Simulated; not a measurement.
# S8Au2As2, PBE with spin-orbit coupling: a self-consistent calculation at fixed positions

Program: an electronic-structure code (development build), plane waves with its own PAW datasets. The cell is a known structure type with other elements put in, then strained and with its atoms displaced. It was generated, and needn't be a real material.

## Input

Lengths are in Å, energies in eV and positions fractional. Keys for the starting density, mixing and convergence are left out.

```yaml
crystal:
  lattice:
    - [5.944175, 0.001772, 0.118263]
    - [1.307354, 6.791212, 0.051918]
    - [0.501029, 1.635239, 7.923807]
  atoms:
    - { symbol: S, position: [0.400598, 0.263239, 0.396683] }
    - { symbol: S, position: [0.569315, 0.767082, 0.610281] }
    - { symbol: S, position: [0.012287, 0.061449, 0.700706] }
    - { symbol: S, position: [0.961743, 0.979473, 0.277571] }
    - { symbol: S, position: [0.159014, 0.540112, 0.68584] }
    - { symbol: S, position: [0.827212, 0.466447, 0.315468] }
    - { symbol: Au, position: [0.023416, 0.984651, 0.021062] }
    - { symbol: Au, position: [0.517335, 0.52093, 0.503319] }
    - { symbol: S, position: [0.728427, 0.303299, 0.970665] }
    - { symbol: S, position: [0.294411, 0.73489, 0.988313] }
    - { symbol: As, position: [0.729085, 0.257986, 0.239712] }
    - { symbol: As, position: [0.289865, 0.725748, 0.755218] }
kpoints:
  mp_grid: { grid: [3, 3, 3], shift: [0.0, 0.5, 0.5] }
magnetization:
  noncollinear: true
  spin_orbit: true
scf:
  occupations: { method: methfessel_paxton, width: 0.0549 }
hamiltonian:
  pseudopotentials: { kind: paw_fr }
  xc: pbe
basis:
  ecutwfc: 420
```

## Result

- Free energy: -43295.9833 eV per cell, -3607.9986 eV per atom (its zero depends on the PAW datasets)
- Energy extrapolated to zero smearing: -43295.9833 eV per cell
- Valence electrons: 116
- k-points at the start of the run: 14
- Spin: spinor wavefunctions, with every site's spin moment under 0.01 μB

Electrons near each atom are the smooth valence density's integral over a sphere (radii in Å: S 1.32, Au 1.40, As 1.40). The spheres may overlap, only waves up to 11 Å⁻¹ are summed, and the values aren't ionic charges.

| Atom | Electrons |
|---|---|
| S 1 | 5.31 |
| S 2 | 5.81 |
| S 3 | 5.12 |
| S 4 | 5.78 |
| S 5 | 5.87 |
| S 6 | 5.82 |
| Au 7 | 18.29 |
| Au 8 | 18.18 |
| S 9 | 5.33 |
| S 10 | 5.94 |
| As 11 | 15.17 |
| As 12 | 15.71 |

Long-wave Fourier components of the smooth valence density, as its integral over the cell times exp(-iG·r), in electrons:

| h k l | d, Å | Re | Im |
|---|---|---|---|
| 0 0 1 | 7.906 | -3.33 | -0.46 |
| 0 1 0 | 6.645 | -4.65 | 2.86 |
| 1 0 0 | 5.833 | -0.96 | -0.01 |
| 0 1 1 | 5.698 | 0.72 | -4.03 |
| 1 1 0 | 4.826 | 64.4 | -6.70 |
| 1 0 1 | 4.790 | 59.4 | -7.04 |
| 0 1 -1 | 4.638 | 58.1 | 3.37 |
| 1 0 -1 | 4.602 | 1.52 | 1.05 |
| 1 1 1 | 4.505 | 14.6 | 0.43 |
| 1 -1 0 | 4.044 | 5.03 | 0.98 |
| 0 0 2 | 3.953 | 1.92 | -4.12 |
| 1 1 -1 | 3.818 | 7.81 | 2.63 |
| 0 1 2 | 3.754 | 5.24 | -1.20 |
| 1 -1 -1 | 3.750 | 5.38 | -1.65 |

This state isn't known to be the ground state.
